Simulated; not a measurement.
# P2Co2Nb8, a composed functional: a self-consistent calculation at fixed positions

Program: an electronic-structure code (development build), plane waves with its own PAW datasets. The cell is strained, with displaced atoms. It was generated, and needn't be a real material.

## Input

Lengths are in Å, energies in eV and positions fractional. Keys for the starting density, mixing and convergence are left out.

```yaml
crystal:
  lattice:
    - [5.955118, 0.135484, -0.122509]
    - [0.135484, 6.276037, 0.050833]
    - [-0.100042, 0.04151, 4.9061]
  atoms:
    - { symbol: P, position: [0.499138, 0.502065, 0.252028] }
    - { symbol: P, position: [0.501858, 0.501395, 0.74865] }
    - { symbol: Co, position: [0.000362, 0.00424, 0.252165] }
    - { symbol: Co, position: [0.001772, 0.005084, 0.73901] }
    - { symbol: Nb, position: [0.162547, 0.653908, 0.006072] }
    - { symbol: Nb, position: [0.334305, 0.164414, 0.998645] }
    - { symbol: Nb, position: [0.837417, 0.340327, 0.006295] }
    - { symbol: Nb, position: [0.658907, 0.836036, 0.002223] }
    - { symbol: Nb, position: [0.166586, 0.341998, 0.497895] }
    - { symbol: Nb, position: [0.342358, 0.840371, 0.507519] }
    - { symbol: Nb, position: [0.8379, 0.652037, 0.50419] }
    - { symbol: Nb, position: [0.670148, 0.159647, 0.505287] }
kpoints:
  mp_grid: { grid: [3, 3, 4], shift: [0.0, 0.5, 0.0] }
magnetization:
  spin_polarized: false
scf:
  occupations: { method: methfessel_paxton, width: 0.0827 }
  lower_state_search: "off"
hamiltonian:
  pseudopotentials: { kind: paw }
  xc: { exchange: { pbe: 0.35, rpbe: 0.65 }, correlation: pbe }
basis:
  ecutwfc: 420
```

## Result

- Free energy: -48232.8794 eV per cell, -4019.4066 eV per atom (its zero depends on the PAW datasets)
- Energy extrapolated to zero smearing: -48232.8780 eV per cell
- Valence electrons: 148
- k-points at the start of the run: 19
- Spin: not polarised

Electrons near each atom are the smooth valence density's integral over a sphere (radii in Å: P 1.39, Co 1.39, Nb 1.40). The spheres may overlap, only waves up to 11 Å⁻¹ are summed, and the values aren't ionic charges.

| Atom | Electrons |
|---|---|
| P 1 | 5.35 |
| P 2 | 5.34 |
| Co 3 | 17.28 |
| Co 4 | 17.31 |
| Nb 5 | 11.54 |
| Nb 6 | 11.52 |
| Nb 7 | 11.58 |
| Nb 8 | 11.49 |
| Nb 9 | 11.58 |
| Nb 10 | 11.54 |
| Nb 11 | 11.53 |
| Nb 12 | 11.55 |

Long-wave Fourier components of the smooth valence density, as its integral over the cell times exp(-iG·r), in electrons:

| h k l | d, Å | Re | Im |
|---|---|---|---|
| 0 1 0 | 6.271 | 22.3 | -1.31 |
| 1 0 0 | 5.947 | 23.6 | -0.15 |
| 0 0 1 | 4.902 | -1.32 | 0.07 |
| 1 1 0 | 4.415 | 14.2 | -1.80 |
| 1 -1 0 | 4.221 | 14.4 | 1.71 |
| 0 1 1 | 3.896 | -1.51 | 0.67 |
| 1 0 -1 | 3.862 | -1.16 | 0.26 |
| 0 1 -1 | 3.829 | -1.22 | -0.58 |
| 1 0 1 | 3.708 | -1.04 | -1.03 |
| 1 1 -1 | 3.311 | -1.82 | 0.27 |
| 1 -1 -1 | 3.267 | -1.07 | 0.05 |
| 1 1 1 | 3.251 | -1.13 | 0.11 |
| 0 2 0 | 3.135 | 6.03 | -1.99 |
| 1 -1 1 | 3.135 | -0.09 | -0.02 |

This state isn't known to be the ground state.
